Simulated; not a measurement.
# La2Be2As2O2, PBE: a self-consistent calculation at fixed positions

Program: an electronic-structure code (development build), plane waves with its own PAW datasets. The cell is a known structure type with other elements put in, then strained and with its atoms displaced. It was generated, and needn't be a real material.

## Input

Lengths are in Å, energies in eV and positions fractional. Keys for the starting density, mixing and convergence are left out.

```yaml
crystal:
  lattice:
    - [3.970544, 0.015997, -0.031754]
    - [0.015997, 3.941217, -0.007428]
    - [-0.070611, -0.016518, 8.677762]
  atoms:
    - { symbol: La, position: [0.264704, 0.241006, 0.137595] }
    - { symbol: La, position: [0.767191, 0.720285, 0.855893] }
    - { symbol: Be, position: [0.745137, 0.258692, 0.505889] }
    - { symbol: Be, position: [0.286347, 0.757114, 0.485018] }
    - { symbol: As, position: [0.255902, 0.264124, 0.642858] }
    - { symbol: As, position: [0.758386, 0.779607, 0.320746] }
    - { symbol: O, position: [0.76407, 0.23946, 0.004168] }
    - { symbol: O, position: [0.25988, 0.747078, 0.002914] }
kpoints:
  mp_grid: { grid: [5, 5, 2], shift: [0.5, 0.5, 0.0] }
magnetization:
  spin_polarized: false
scf:
  occupations: { method: fermi_dirac, width: 0.0139 }
  lower_state_search: "off"
hamiltonian:
  pseudopotentials: { kind: paw }
  xc: pbe
basis:
  ecutwfc: 420
```

## Result

- Free energy: -23542.1462 eV per cell, -2942.7683 eV per atom (its zero depends on the PAW datasets)
- Energy extrapolated to zero smearing: -23542.1462 eV per cell
- Valence electrons: 68
- k-points at the start of the run: 26
- Spin: not polarised

Electrons near each atom are the smooth valence density's integral over a sphere (radii in Å: La 1.40, Be 1.31, As 1.40, O 0.95). The spheres may overlap, only waves up to 11 Å⁻¹ are summed, and the values aren't ionic charges.

| Atom | Electrons |
|---|---|
| La 1 | 8.44 |
| La 2 | 8.33 |
| Be 3 | 1.77 |
| Be 4 | 1.75 |
| As 5 | 14.28 |
| As 6 | 14.19 |
| O 7 | 5.75 |
| O 8 | 5.75 |

Long-wave Fourier components of the smooth valence density, as its integral over the cell times exp(-iG·r), in electrons:

| h k l | d, Å | Re | Im |
|---|---|---|---|
| 0 0 1 | 8.677 | 5.39 | -1.88 |
| 0 0 2 | 4.338 | -0.21 | -2.88 |
| 1 0 0 | 3.970 | 0.15 | -0.04 |
| 0 1 0 | 3.941 | 0.61 | -0.28 |
| 1 0 -1 | 3.632 | -10.4 | 1.98 |
| 0 1 -1 | 3.593 | -11.2 | 5.70 |
| 1 0 1 | 3.588 | 11.2 | 1.91 |
| 0 1 1 | 3.583 | 10.3 | -1.69 |
| 1 0 -2 | 2.953 | 24.8 | -5.86 |
| 0 1 -2 | 2.922 | 24.4 | -5.58 |
| 0 1 2 | 2.912 | -25.5 | -2.83 |
| 1 0 2 | 2.906 | -24.9 | -2.81 |
| 0 0 3 | 2.892 | 19.7 | 5.51 |
| 1 1 0 | 2.808 | -16.6 | 2.94 |

This state isn't known to be the ground state.
